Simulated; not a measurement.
# Ni4Ga8Nd4, a composed functional: a self-consistent calculation at fixed positions

Program: an electronic-structure code (development build), plane waves with its own PAW datasets. The cell is a slab in vacuum. It was generated, and needn't be a real material.

## Input

Lengths are in Å, energies in eV and positions fractional. Keys for the starting density, mixing and convergence are left out.

```yaml
crystal:
  lattice:
    - [4.202645, 0.0, 0.0]
    - [1.926991, 8.766698, 0.0]
    - [0.0, 0.0, 23.16169417]
  atoms:
    - { symbol: Ni, position: [0.424345, 0.187963, 0.45654379] }
    - { symbol: Ni, position: [0.454938, 0.200363, 0.62979881] }
    - { symbol: Ni, position: [0.587917, 0.843826, 0.45586193] }
    - { symbol: Ni, position: [0.622503, 0.866687, 0.63301476] }
    - { symbol: Ga, position: [0.01166, 0.014331, 0.4576472] }
    - { symbol: Ga, position: [0.041465, 0.034149, 0.6329765] }
    - { symbol: Nd, position: [0.160919, 0.731992, 0.36715264] }
    - { symbol: Nd, position: [0.160847, 0.748531, 0.54257758] }
    - { symbol: Nd, position: [0.867424, 0.279125, 0.36698525] }
    - { symbol: Nd, position: [0.892257, 0.297351, 0.54016033] }
    - { symbol: Ga, position: [0.304348, 0.435391, 0.4552525] }
    - { symbol: Ga, position: [0.336836, 0.454928, 0.63278109] }
    - { symbol: Ga, position: [0.714094, 0.583682, 0.45818695] }
    - { symbol: Ga, position: [0.760415, 0.610688, 0.63238414] }
    - { symbol: Ga, position: [0.498791, 0.000982, 0.36937243] }
    - { symbol: Ga, position: [0.526455, 0.020753, 0.5412938] }
kpoints:
  mp_grid: { grid: [5, 2, 1], shift: [0.5, 0.0, 0.0] }
magnetization:
  spin_polarized: false
scf:
  occupations: { method: methfessel_paxton, width: 0.0207 }
  lower_state_search: "off"
hamiltonian:
  pseudopotentials: { kind: paw }
  xc: { exchange: { slater: 0.29, pbe: 0.71 }, correlation: lyp }
efield:
  axis: 3
  dipole_correction: true
basis:
  ecutwfc: 420
```

## Result

- Free energy: -82253.5497 eV per cell, -5140.8469 eV per atom (its zero depends on the PAW datasets)
- Energy extrapolated to zero smearing: -82253.5502 eV per cell
- Valence electrons: 232
- k-points at the start of the run: 6
- Spin: not polarised

Electrons near each atom are the smooth valence density's integral over a sphere (radii in Å: Ni 1.38, Ga 1.40, Nd 1.40). The spheres may overlap, only waves up to 11 Å⁻¹ are summed, and the values aren't ionic charges.

| Atom | Electrons |
|---|---|
| Ni 1 | 17.91 |
| Ni 2 | 17.59 |
| Ni 3 | 17.85 |
| Ni 4 | 17.58 |
| Ga 5 | 12.22 |
| Ga 6 | 12.01 |
| Nd 7 | 11.51 |
| Nd 8 | 11.56 |
| Nd 9 | 11.51 |
| Nd 10 | 11.57 |
| Ga 11 | 12.44 |
| Ga 12 | 12.15 |
| Ga 13 | 12.32 |
| Ga 14 | 12.17 |
| Ga 15 | 12.06 |
| Ga 16 | 12.24 |

Long-wave Fourier components of the smooth valence density, as its integral over the cell times exp(-iG·r), in electrons:

| h k l | d, Å | Re | Im |
|---|---|---|---|
| 0 0 1 | 23.162 | -188 | 15.5 |
| 0 0 2 | 11.581 | 86.4 | -15.4 |
| 0 1 0 | 8.767 | 31.4 | -4.21 |
| 0 1 1 | 8.199 | -24.6 | 3.48 |
| 0 1 -1 | 8.199 | -26.3 | 4.10 |
| 0 0 3 | 7.721 | 10.7 | -5.42 |
| 0 1 2 | 6.990 | 10.2 | -2.45 |
| 0 1 -2 | 6.990 | 12.7 | -2.83 |
| 0 1 3 | 5.794 | 3.35 | 1.54 |
| 0 1 -3 | 5.794 | 1.20 | 0.66 |
| 0 0 4 | 5.790 | -51.5 | 37.4 |
| 0 1 4 | 4.832 | -8.43 | -1.03 |
| 0 1 -4 | 4.832 | -8.13 | 1.54 |
| 0 0 5 | 4.632 | 29.6 | -62.5 |

This state isn't known to be the ground state.
